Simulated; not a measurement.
# Ba2O4Cl2Sn2, PBE: a self-consistent calculation at fixed positions

Program: an electronic-structure code (development build), plane waves with its own PAW datasets. The cell is a known structure type with other elements put in, at an estimated volume. It was generated, and needn't be a real material.

## Input

Lengths are in Å, energies in eV and positions fractional. Keys for the starting density, mixing and convergence are left out.

```yaml
crystal:
  lattice:
    - [5.825161, 0.0, 0.0]
    - [2.912581, -6.37043, 0.0]
    - [0.0, 0.0, -5.491527]
  atoms:
    - { symbol: Ba, position: [0.8711, 0.2578, 0.75] }
    - { symbol: Ba, position: [0.1289, 0.7422, 0.25] }
    - { symbol: O, position: [0.2839, 0.0, 0.0] }
    - { symbol: O, position: [0.7161, 0.0, 0.5] }
    - { symbol: O, position: [0.7161, 0.0, 0.0] }
    - { symbol: O, position: [0.2839, 0.0, 0.5] }
    - { symbol: Cl, position: [0.2468, 0.5064, 0.75] }
    - { symbol: Cl, position: [0.7532, 0.4936, 0.25] }
    - { symbol: Sn, position: [0.5694, 0.8612, 0.75] }
    - { symbol: Sn, position: [0.4306, 0.1388, 0.25] }
kpoints:
  mp_grid: { grid: [4, 3, 4], shift: [0.0, 0.0, 0.5] }
magnetization:
  spin_polarized: false
scf:
  occupations: { method: fermi_dirac }
  lower_state_search: "off"
hamiltonian:
  pseudopotentials: { kind: paw }
  xc: pbe
basis:
  ecutwfc: 420
```

## Result

- Free energy: -28385.7130 eV per cell, -2838.5713 eV per atom (its zero depends on the PAW datasets)
- Energy extrapolated to zero smearing: -28385.6899 eV per cell
- Valence electrons: 86
- k-points at the start of the run: 14
- Spin: not polarised

Electrons near each atom are the smooth valence density's integral over a sphere (radii in Å: Ba 1.40, O 0.95, Cl 1.28, Sn 1.40). The spheres may overlap, only waves up to 11 Å⁻¹ are summed, and the values aren't ionic charges.

| Atom | Electrons |
|---|---|
| Ba 1 | 7.37 |
| Ba 2 | 7.37 |
| O 3 | 5.70 |
| O 4 | 5.70 |
| O 5 | 5.70 |
| O 6 | 5.70 |
| Cl 7 | 6.22 |
| Cl 8 | 6.22 |
| Sn 9 | 12.54 |
| Sn 10 | 12.54 |

Long-wave Fourier components of the smooth valence density, as its integral over the cell times exp(-iG·r), in electrons:

| h k l | d, Å | Re | Im |
|---|---|---|---|
| 0 1 0 | 6.370 | 25.5 | 0.00 |
| 1 0 0 | 5.298 | -15.6 | 0.00 |
| 1 1 0 | 5.298 | -15.6 | 0.00 |
| 0 1 1 | 4.159 | -4.93 | 0.00 |
| 0 1 -1 | 4.159 | 4.93 | 0.00 |
| 1 0 1 | 3.813 | -6.01 | 0.00 |
| 1 0 -1 | 3.813 | 6.01 | 0.00 |
| 1 1 1 | 3.813 | 6.01 | 0.00 |
| 1 1 -1 | 3.813 | -6.01 | 0.00 |
| 1 2 0 | 3.432 | -15.6 | 0.00 |
| 1 -1 0 | 3.432 | -15.6 | 0.00 |
| 0 2 0 | 3.185 | 15.8 | 0.00 |
| 2 1 0 | 2.913 | 12.9 | 0.00 |
| 1 2 1 | 2.910 | 26.3 | 0.00 |

This state isn't known to be the ground state.
